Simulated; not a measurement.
# Ba4Bi4Zn2, PBE: a self-consistent calculation at fixed positions

Program: an electronic-structure code (development build), plane waves with its own PAW datasets. The cell is strained, with displaced atoms. It was generated, and needn't be a real material.

## Input

Lengths are in Å, energies in eV and positions fractional. Keys for the starting density, mixing and convergence are left out.

```yaml
crystal:
  lattice:
    - [0.108493, 0.044204, 6.948827]
    - [7.180326, -3.783081, 3.561334]
    - [7.089427, 3.817701, -3.342099]
  atoms:
    - { symbol: Ba, position: [0.313484, 0.054063, 0.682839] }
    - { symbol: Ba, position: [0.738696, 0.900505, 0.356226] }
    - { symbol: Ba, position: [0.209469, 0.658001, 0.074314] }
    - { symbol: Ba, position: [0.753052, 0.361565, 0.898099] }
    - { symbol: Bi, position: [0.310276, 0.785507, 0.419184] }
    - { symbol: Bi, position: [0.708709, 0.151397, 0.608485] }
    - { symbol: Bi, position: [0.193854, 0.426955, 0.793872] }
    - { symbol: Bi, position: [0.786299, 0.595568, 0.176689] }
    - { symbol: Zn, position: [0.247543, 0.497178, 0.483684] }
    - { symbol: Zn, position: [0.725594, 0.51632, 0.470096] }
kpoints:
  mp_grid: { grid: [4, 3, 3], shift: [0.5, 0.5, 0.5] }
magnetization:
  spin_polarized: false
scf:
  occupations: { method: fermi_dirac }
  lower_state_search: "off"
hamiltonian:
  pseudopotentials: { kind: paw }
  xc: pbe
basis:
  ecutwfc: 420
```

## Result

- Free energy: -80029.4158 eV per cell, -8002.9416 eV per atom (its zero depends on the PAW datasets)
- Energy extrapolated to zero smearing: -80029.4073 eV per cell
- Valence electrons: 124
- k-points at the start of the run: 18
- Spin: not polarised

Electrons near each atom are the smooth valence density's integral over a sphere (radii in Å: Ba 1.40, Bi 1.40, Zn 1.40). The spheres may overlap, only waves up to 11 Å⁻¹ are summed, and the values aren't ionic charges.

| Atom | Electrons |
|---|---|
| Ba 1 | 7.35 |
| Ba 2 | 7.37 |
| Ba 3 | 7.37 |
| Ba 4 | 7.36 |
| Bi 5 | 13.05 |
| Bi 6 | 12.96 |
| Bi 7 | 12.98 |
| Bi 8 | 13.01 |
| Zn 9 | 11.28 |
| Zn 10 | 11.24 |

Long-wave Fourier components of the smooth valence density, as its integral over the cell times exp(-iG·r), in electrons:

| h k l | d, Å | Re | Im |
|---|---|---|---|
| 0 1 1 | 7.132 | 28.7 | 2.84 |
| 0 0 1 | 6.750 | -28.9 | 1.74 |
| 0 1 0 | 6.726 | -29.7 | 7.14 |
| 1 1 0 | 6.322 | 1.02 | 3.66 |
| 1 0 -1 | 6.170 | -0.48 | 1.82 |
| 1 0 0 | 5.172 | -3.30 | 1.49 |
| 1 1 -1 | 5.110 | 3.29 | -2.73 |
| 1 1 1 | 4.240 | -20.1 | -2.95 |
| 1 2 0 | 4.193 | 19.3 | 3.67 |
| 1 -1 -1 | 4.136 | 16.8 | -1.41 |
| 1 0 -2 | 4.115 | -18.0 | 0.05 |
| 0 1 2 | 4.046 | -16.6 | -1.37 |
| 0 2 1 | 4.029 | -16.6 | 6.62 |
| 1 2 1 | 3.981 | 0.94 | -3.24 |

This state isn't known to be the ground state.
